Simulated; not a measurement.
# CePd3, a composed functional: a self-consistent calculation at fixed positions

Program: an electronic-structure code (development build), plane waves with its own PAW datasets. The cell is a known structure type with other elements put in, at an estimated volume. It was generated, and needn't be a real material.

## Input

Lengths are in Å, energies in eV and positions fractional. Keys for the starting density, mixing and convergence are left out.

```yaml
crystal:
  lattice:
    - [4.23532389, 0.0, 0.0]
    - [0.0, 4.23532389, 0.0]
    - [0.0, 0.0, 4.23532389]
  atoms:
    - { symbol: Ce, position: [0.0, 0.0, 0.0] }
    - { symbol: Pd, position: [0.0, 0.5, 0.5] }
    - { symbol: Pd, position: [0.5, 0.0, 0.5] }
    - { symbol: Pd, position: [0.5, 0.5, 0.0] }
kpoints:
  mp_grid: { grid: [4, 4, 4], shift: [0.5, 0.5, 0.5] }
magnetization:
  spin_polarized: false
scf:
  occupations: { method: methfessel_paxton, width: 0.0387 }
hamiltonian:
  pseudopotentials: { kind: paw }
  xc: { exchange: r2scan, correlation: pbesol }
basis:
  ecutwfc: 500
```

## Result

- Free energy: -27585.0983 eV per cell, -6896.2746 eV per atom (its zero depends on the PAW datasets)
- Energy extrapolated to zero smearing: -27585.0987 eV per cell
- Valence electrons: 66
- k-points at the start of the run: 32 (the crystal's symmetry wasn't imposed)
- Spin: not polarised

Electrons near each atom are the smooth valence density's integral over a sphere (radii in Å: Ce 1.40, Pd 1.40). The spheres may overlap, only waves up to 11 Å⁻¹ are summed, and the values aren't ionic charges.

| Atom | Electrons |
|---|---|
| Ce 1 | 9.38 |
| Pd 2 | 17.29 |
| Pd 3 | 17.29 |
| Pd 4 | 17.29 |

Long-wave Fourier components of the smooth valence density, as its integral over the cell times exp(-iG·r), in electrons:

| h k l | d, Å | Re | Im |
|---|---|---|---|
| 0 0 1 | 4.235 | -7.31 | 0.00 |
| 0 1 0 | 4.235 | -7.31 | 0.00 |
| 1 0 0 | 4.235 | -7.31 | 0.00 |
| 0 1 1 | 2.995 | -7.18 | 0.00 |
| 0 1 -1 | 2.995 | -7.18 | 0.00 |
| 1 0 1 | 2.995 | -7.18 | 0.00 |
| 1 0 -1 | 2.995 | -7.18 | 0.00 |
| 1 1 0 | 2.995 | -7.18 | 0.00 |
| 1 -1 0 | 2.995 | -7.18 | 0.00 |
| 1 1 1 | 2.445 | 31.8 | 0.00 |
| 1 1 -1 | 2.445 | 31.8 | 0.00 |
| 1 -1 1 | 2.445 | 31.8 | 0.00 |
| 1 -1 -1 | 2.445 | 31.8 | 0.00 |
| 0 0 2 | 2.118 | 26.0 | 0.00 |

This state isn't known to be the ground state.
